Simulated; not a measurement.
# Mn, a composed functional: a self-consistent calculation at fixed positions

Program: an electronic-structure code (development build), plane waves with its own PAW datasets. The system is an isolated atom, molecule or cluster in a periodic box.

## Input

Lengths are in Å, energies in eV and positions fractional. Keys for the starting density, mixing and convergence are left out.

```yaml
crystal:
  lattice:
    - [9.30897, 0.0, 0.0]
    - [0.0, 11.493387, 0.0]
    - [0.0, 0.0, 9.476842]
  atoms:
    - { symbol: Mn, position: [0.476655, 0.925034, 0.811407] }
kpoints:
  mp_grid: { grid: [1, 1, 1], shift: [0.0, 0.0, 0.0] }
magnetization:
  spin_polarized: false
scf:
  occupations: { method: fermi_dirac }
  lower_state_search: "off"
hamiltonian:
  pseudopotentials: { kind: paw }
  xc:
    exchange: { pbe: { weight: 1.0, kappa: 0.469, mu: 0.2796 } }
    correlation: pbe
basis:
  ecutwfc: 420
```

## Result

- Free energy: -3901.6797 eV per cell, -3901.6797 eV per atom (its zero depends on the PAW datasets)
- Energy extrapolated to zero smearing: -3901.2744 eV per cell
- Valence electrons: 15
- k-points at the start of the run: 1
- Spin: not polarised

Electrons near each atom are the smooth valence density's integral over a sphere (radii in Å: Mn 1.40). The spheres may overlap, only waves up to 11 Å⁻¹ are summed, and the values aren't ionic charges.

| Atom | Electrons |
|---|---|
| Mn 1 | 13.69 |

Long-wave Fourier components of the smooth valence density, as its integral over the cell times exp(-iG·r), in electrons:

| h k l | d, Å | Re | Im |
|---|---|---|---|
| 0 1 0 | 11.493 | 12.9 | 6.58 |
| 0 0 1 | 9.477 | 5.37 | 13.2 |
| 1 0 0 | 9.309 | -14.1 | -2.08 |
| 0 1 1 | 7.312 | -1.18 | 13.8 |
| 0 1 -1 | 7.312 | 10.5 | -9.07 |
| 1 1 0 | 7.234 | -11.3 | -8.01 |
| 1 -1 0 | 7.234 | -13.1 | 4.40 |
| 1 0 1 | 6.641 | -3.23 | -13.2 |
| 1 0 -1 | 6.641 | -6.92 | 11.7 |
| 1 1 1 | 5.750 | 3.04 | -12.9 |
| 1 1 -1 | 5.750 | -11.2 | 7.11 |
| 1 -1 1 | 5.750 | -8.63 | -10.0 |
| 1 -1 -1 | 5.750 | -0.81 | 13.2 |
| 0 2 0 | 5.747 | 7.79 | 10.7 |

This state isn't known to be the ground state.
